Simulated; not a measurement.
# Bi2Zn2K4, PBE with spin-orbit coupling: a self-consistent calculation at fixed positions

Program: an electronic-structure code (development build), plane waves with its own PAW datasets. The cell is a known structure type with other elements put in, at an estimated volume. It was generated, and needn't be a real material.

## Input

Lengths are in Å, energies in eV and positions fractional. Keys for the starting density, mixing and convergence are left out.

```yaml
crystal:
  lattice:
    - [5.23574, 4.154877, 0.0]
    - [5.23574, -4.154877, 0.0]
    - [0.0, 0.0, -6.276938]
  atoms:
    - { symbol: Bi, position: [0.2302, 0.7698, 0.75] }
    - { symbol: Bi, position: [0.7698, 0.2302, 0.25] }
    - { symbol: Zn, position: [0.496, 0.496, 0.0] }
    - { symbol: Zn, position: [0.504, 0.504, 0.5] }
    - { symbol: K, position: [0.678, 0.976, 0.737] }
    - { symbol: K, position: [0.322, 0.024, 0.237] }
    - { symbol: K, position: [0.976, 0.678, 0.263] }
    - { symbol: K, position: [0.024, 0.322, 0.763] }
kpoints:
  mp_grid: { grid: [3, 3, 3], shift: [0.5, 0.5, 0.5] }
magnetization:
  noncollinear: true
  spin_orbit: true
scf:
  occupations: { method: fermi_dirac }
hamiltonian:
  pseudopotentials: { kind: paw_fr }
  xc: pbe
basis:
  ecutwfc: 420
```

## Result

- Free energy: -37667.4212 eV per cell, -4708.4276 eV per atom (its zero depends on the PAW datasets)
- Energy extrapolated to zero smearing: -37667.3044 eV per cell
- Valence electrons: 90
- k-points at the start of the run: 8
- Spin: spinor wavefunctions, with every site's spin moment under 0.01 μB

Electrons near each atom are the smooth valence density's integral over a sphere (radii in Å: Bi 1.40, Zn 1.40, K 1.40). The spheres may overlap, only waves up to 11 Å⁻¹ are summed, and the values aren't ionic charges.

| Atom | Electrons |
|---|---|
| Bi 1 | 12.99 |
| Bi 2 | 12.99 |
| Zn 3 | 11.06 |
| Zn 4 | 11.06 |
| K 5 | 7.85 |
| K 6 | 7.85 |
| K 7 | 7.85 |
| K 8 | 7.85 |

Long-wave Fourier components of the smooth valence density, as its integral over the cell times exp(-iG·r), in electrons:

| h k l | d, Å | Re | Im |
|---|---|---|---|
| 1 0 0 | 6.509 | -10.4 | 0.00 |
| 0 1 0 | 6.509 | -10.4 | 0.00 |
| 1 1 0 | 5.236 | 29.0 | 0.00 |
| 1 0 1 | 4.518 | 12.2 | -1.65 |
| 1 0 -1 | 4.518 | -12.2 | -1.65 |
| 0 1 1 | 4.518 | -12.2 | -1.65 |
| 0 1 -1 | 4.518 | 12.2 | -1.65 |
| 1 -1 0 | 4.155 | -8.60 | 0.00 |
| 1 1 1 | 4.021 | 0.00 | -0.69 |
| 1 1 -1 | 4.021 | 0.00 | -0.69 |
| 1 -1 1 | 3.465 | -16.9 | 0.00 |
| 1 -1 -1 | 3.465 | 16.9 | 0.00 |
| 2 0 0 | 3.255 | 4.50 | 0.00 |
| 0 2 0 | 3.255 | 4.50 | 0.00 |

This state isn't known to be the ground state.
